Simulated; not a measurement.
# S3Sm4, r2SCAN: a self-consistent calculation at fixed positions

Program: an electronic-structure code (development build), plane waves with its own PAW datasets. The system is an isolated atom, molecule or cluster in a periodic box.

## Input

Lengths are in Å, energies in eV and positions fractional. Keys for the starting density, mixing and convergence are left out.

```yaml
crystal:
  lattice:
    - [12.205917, 0.0, 0.0]
    - [0.0, 17.00164, 0.0]
    - [0.0, 0.0, 12.142031]
  atoms:
    - { symbol: S, position: [0.452226709, 0.501427339, 0.470102956] }
    - { symbol: Sm, position: [0.665655675, 0.479486028, 0.52284018] }
    - { symbol: Sm, position: [0.381284846, 0.387579852, 0.336103493] }
    - { symbol: Sm, position: [0.417669445, 0.646130631, 0.387812904] }
    - { symbol: S, position: [0.414366438, 0.240034435, 0.417828727] }
    - { symbol: S, position: [0.49360163, 0.759965565, 0.519266603] }
    - { symbol: Sm, position: [0.334344325, 0.492468765, 0.663896507] }
kpoints:
  mp_grid: { grid: [1, 1, 1], shift: [0.0, 0.0, 0.0] }
magnetization:
  spin_polarized: false
scf:
  occupations: { method: gaussian, width: 0.0144 }
hamiltonian:
  pseudopotentials: { kind: paw }
  xc: r2scan
basis:
  ecutwfc: 500
```

## Result

- Free energy: -35727.9229 eV per cell, -5103.9890 eV per atom (its zero depends on the PAW datasets)
- Energy extrapolated to zero smearing: -35727.9229 eV per cell
- Valence electrons: 82
- k-points at the start of the run: 1
- Spin: not polarised

Electrons near each atom are the smooth valence density's integral over a sphere (radii in Å: S 1.32, Sm 1.40). The spheres may overlap, only waves up to 11 Å⁻¹ are summed, and the values aren't ionic charges.

| Atom | Electrons |
|---|---|
| S 1 | 5.50 |
| Sm 2 | 13.69 |
| Sm 3 | 13.74 |
| Sm 4 | 13.75 |
| S 5 | 5.09 |
| S 6 | 5.11 |
| Sm 7 | 13.68 |

Long-wave Fourier components of the smooth valence density, as its integral over the cell times exp(-iG·r), in electrons:

| h k l | d, Å | Re | Im |
|---|---|---|---|
| 0 1 0 | 17.002 | -56.5 | -0.44 |
| 1 0 0 | 12.206 | -56.5 | -22.6 |
| 0 0 1 | 12.142 | -59.2 | -10.8 |
| 1 1 0 | 9.915 | 32.9 | 10.8 |
| 1 -1 0 | 9.915 | 38.1 | 16.2 |
| 0 1 1 | 9.881 | 35.8 | -0.92 |
| 0 1 -1 | 9.881 | 42.9 | -4.10 |
| 1 0 1 | 8.608 | 35.7 | 21.7 |
| 1 0 -1 | 8.608 | 47.3 | -3.19 |
| 0 2 0 | 8.501 | 20.6 | 5.05 |
| 1 1 1 | 7.680 | -22.0 | -0.89 |
| 1 1 -1 | 7.680 | -27.5 | 3.62 |
| 1 -1 1 | 7.680 | -26.7 | -15.4 |
| 1 -1 -1 | 7.680 | -23.4 | 0.96 |

This state isn't known to be the ground state.
